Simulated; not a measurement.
# O3TiLa, PBE: a self-consistent calculation at fixed positions

Program: an electronic-structure code (development build), plane waves with its own PAW datasets. The cell is strained, with displaced atoms. It was generated, and needn't be a real material.

## Input

Lengths are in Å, energies in eV and positions fractional. Keys for the starting density, mixing and convergence are left out.

```yaml
crystal:
  lattice:
    - [3.996978, 0.010335, -0.048457]
    - [0.010335, 3.832741, 0.050325]
    - [-0.048457, 0.050325, 3.944564]
  atoms:
    - { symbol: O, position: [0.525657, 0.508257, 0.976184] }
    - { symbol: O, position: [0.991164, 0.49317, 0.514226] }
    - { symbol: O, position: [0.488006, 0.000264, 0.495079] }
    - { symbol: Ti, position: [0.501119, 0.521143, 0.496381] }
    - { symbol: La, position: [0.0142, 0.011922, 0.001564] }
kpoints:
  mp_grid: { grid: [5, 5, 5], shift: [0.5, 0.5, 0.5] }
magnetization:
  spin_polarized: false
scf:
  occupations: { method: fermi_dirac }
  lower_state_search: "off"
hamiltonian:
  pseudopotentials: { kind: paw }
  xc: pbe
basis:
  ecutwfc: 420
```

## Result

- Free energy: -10460.2902 eV per cell, -2092.0580 eV per atom (its zero depends on the PAW datasets)
- Energy extrapolated to zero smearing: -10460.2639 eV per cell
- Valence electrons: 41
- k-points at the start of the run: 63
- Spin: not polarised

Electrons near each atom are the smooth valence density's integral over a sphere (radii in Å: O 0.95, Ti 1.40, La 1.40). The spheres may overlap, only waves up to 11 Å⁻¹ are summed, and the values aren't ionic charges.

| Atom | Electrons |
|---|---|
| O 1 | 5.74 |
| O 2 | 5.73 |
| O 3 | 5.78 |
| Ti 4 | 12.28 |
| La 5 | 8.16 |

Long-wave Fourier components of the smooth valence density, as the integral over the cell of the density times exp(-iG·r), in electrons:

| h k l | d, Å | Re | Im |
|---|---|---|---|
| 1 0 0 | 3.996 | -7.95 | 0.25 |
| 0 0 1 | 3.943 | -8.04 | 0.81 |
| 0 1 0 | 3.832 | -7.94 | 0.75 |
| 1 0 -1 | 2.842 | 6.52 | 0.40 |
| 0 1 1 | 2.784 | 6.05 | -1.81 |
| 1 1 0 | 2.774 | 5.87 | -3.19 |
| 1 0 1 | 2.773 | 6.01 | 0.41 |
| 1 -1 0 | 2.758 | 5.92 | -0.05 |
| 0 1 -1 | 2.713 | 5.79 | 0.29 |
| 1 -1 -1 | 2.299 | 7.33 | -1.00 |
| 1 1 1 | 2.271 | 7.28 | 0.47 |
| 1 1 -1 | 2.267 | 7.02 | 0.13 |
| 1 -1 1 | 2.223 | 7.06 | -0.62 |
| 2 0 0 | 1.998 | 15.1 | -0.48 |

This state isn't known to be the ground state.
